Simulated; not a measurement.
# CsGdS2, PBE with spin-orbit coupling: a self-consistent calculation at fixed positions

Program: an electronic-structure code (development build), plane waves with its own PAW datasets. The cell is strained, with displaced atoms. It was generated, and needn't be a real material.

## Input

Lengths are in Å, energies in eV and positions fractional. Keys for the starting density, mixing and convergence are left out.

```yaml
crystal:
  lattice:
    - [2.089995, 3.523004, -0.004585]
    - [-1.968721, 3.452986, 0.059795]
    - [-2.13445, 1.189694, 7.880717]
  atoms:
    - { symbol: Cs, position: [0.971024, 0.961689, 0.97149] }
    - { symbol: Gd, position: [0.442125, 0.072195, 0.491301], spin: 7, spin_axis: [-0.25869, 0.14419, 0.95514] }
    - { symbol: S, position: [0.342068, 0.491719, 0.714878] }
    - { symbol: S, position: [0.843792, 0.397014, 0.320436] }
kpoints:
  mp_grid: { grid: [5, 6, 3], shift: [0.0, 0.5, 0.0] }
magnetization:
  noncollinear: true
  spin_orbit: true
scf:
  occupations: { method: fermi_dirac }
hamiltonian:
  pseudopotentials: { kind: paw_fr }
  xc: pbe
basis:
  ecutwfc: 420
```

## Result

- Free energy: -16827.4773 eV per cell, -4206.8693 eV per atom (its zero depends on the PAW datasets)
- Energy extrapolated to zero smearing: -16827.4773 eV per cell
- Valence electrons: 39
- k-points at the start of the run: 90
- Spin: spinor wavefunctions
- Total spin moment of the cell: about (-5.3, 1.4, 4.3) μB

Electrons near each atom are the smooth valence density's integral over a sphere (radii in Å: Cs 1.40, Gd 1.40, S 1.32). The spheres may overlap, only waves up to 11 Å⁻¹ are summed, and the values aren't ionic charges. The spin moments are the program's own, under a smooth weight round each atom that overlaps its neighbours', so an atom can show some of a neighbour's spin and they needn't add up to the total.

| Atom | Electrons | Spin moment (x, y, z), μB |
|---|---|---|
| Cs 1 | 6.77 | 0.00, 0.00, 0.00 |
| Gd 2 | 15.84 | -5.01, 1.30, 4.09 |
| S 3 | 5.43 | 0.00, 0.00, 0.00 |
| S 4 | 5.51 | -0.03, 0.01, 0.02 |

Long-wave Fourier components of the smooth valence density, as its integral over the cell times exp(-iG·r), in electrons:

| h k l | d, Å | Re | Im |
|---|---|---|---|
| 0 0 1 | 7.835 | -12.4 | 0.86 |
| 0 0 2 | 3.918 | 10.8 | 4.27 |
| 1 0 0 | 3.510 | -6.98 | -3.52 |
| 1 1 0 | 3.440 | -6.10 | 2.17 |
| 0 1 1 | 3.434 | -6.92 | 6.14 |
| 1 0 -1 | 3.426 | 9.21 | 6.43 |
| 1 1 1 | 3.357 | 8.35 | 3.88 |
| 0 1 0 | 3.282 | 7.92 | -6.12 |
| 0 1 2 | 3.025 | 17.6 | -1.18 |
| 1 0 1 | 3.018 | 16.3 | 1.92 |
| 1 1 -1 | 2.977 | 17.4 | -1.29 |
| 1 0 -2 | 2.866 | -4.19 | -4.12 |
| 1 1 2 | 2.823 | -6.36 | 0.81 |
| 0 1 -1 | 2.737 | -3.60 | 6.10 |

This state isn't known to be the ground state.
